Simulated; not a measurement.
# Ge2Cd2As4, r2SCAN0: a self-consistent calculation at fixed positions

Program: an electronic-structure code (development build), plane waves with its own PAW datasets. The cell is a known structure type with other elements put in, then strained and with its atoms displaced. It was generated, and needn't be a real material.

## Input

Lengths are in Å, energies in eV and positions fractional. Keys for the starting density, mixing and convergence are left out.

```yaml
crystal:
  lattice:
    - [-0.012544, 5.735423, -0.075718]
    - [5.752825, -0.012544, -0.02116]
    - [2.88999, 2.932466, -5.417476]
  atoms:
    - { symbol: Ge, position: [0.497795, 0.499707, 0.019992] }
    - { symbol: Ge, position: [0.228341, 0.731662, 0.503156] }
    - { symbol: Cd, position: [0.98382, 0.971321, 0.000131] }
    - { symbol: Cd, position: [0.76561, 0.259696, 0.472577] }
    - { symbol: As, position: [0.355335, 0.412236, 0.764208] }
    - { symbol: As, position: [0.589924, 0.125428, 0.25475] }
    - { symbol: As, position: [0.868679, 0.826608, 0.745535] }
    - { symbol: As, position: [0.168366, 0.638518, 0.249545] }
kpoints:
  mp_grid: { grid: [2, 2, 2], shift: [0, 0, 0] }
magnetization:
  spin_polarized: false
scf:
  occupations: { method: fermi_dirac }
hamiltonian:
  pseudopotentials: { kind: paw }
  xc: r2scan0
basis:
  ecutwfc: 500
```

## Result

The hybrid ran on the mesh above. Its free energy and density were then corrected to a 4×4×4 mesh, by adding the change that an r2SCAN run showed between the two meshes.

- Free energy: -44594.6809 eV per cell, -5574.3351 eV per atom (its zero depends on the PAW datasets)
- Valence electrons: 128
- k-points at the start of the run: 8
- Spin: not polarised

Electrons near each atom are the smooth valence density's integral over a sphere (radii in Å: Ge 1.40, Cd 1.40, As 1.40). The spheres may overlap, only waves up to 11 Å⁻¹ are summed, and the values aren't ionic charges.

| Atom | Electrons |
|---|---|
| Ge 1 | 13.41 |
| Ge 2 | 13.49 |
| Cd 3 | 18.89 |
| Cd 4 | 18.89 |
| As 5 | 14.25 |
| As 6 | 14.37 |
| As 7 | 14.51 |
| As 8 | 14.59 |

Long-wave Fourier components of the smooth valence density, as its integral over the cell times exp(-iG·r), in electrons:

| h k l | d, Å | Re | Im |
|---|---|---|---|
| 0 0 1 | 5.367 | 0.61 | -4.25 |
| 1 0 1 | 5.114 | 0.81 | 1.81 |
| 0 1 1 | 5.086 | -1.16 | 3.28 |
| 0 1 0 | 5.055 | -1.72 | 3.14 |
| 1 0 0 | 5.003 | 4.62 | 1.75 |
| 1 -1 0 | 4.070 | -0.70 | -0.11 |
| 1 1 1 | 4.052 | -0.31 | -3.43 |
| 1 1 2 | 3.272 | 46.4 | -34.4 |
| 1 -1 1 | 3.264 | 47.9 | 41.3 |
| 1 -1 -1 | 3.222 | 49.9 | -42.6 |
| 1 1 0 | 3.197 | 46.0 | 44.8 |
| 1 0 2 | 3.072 | 6.10 | 9.13 |
| 0 1 2 | 3.049 | 12.3 | -4.34 |
| 0 1 -1 | 3.028 | 10.3 | 8.86 |

This state isn't known to be the ground state.
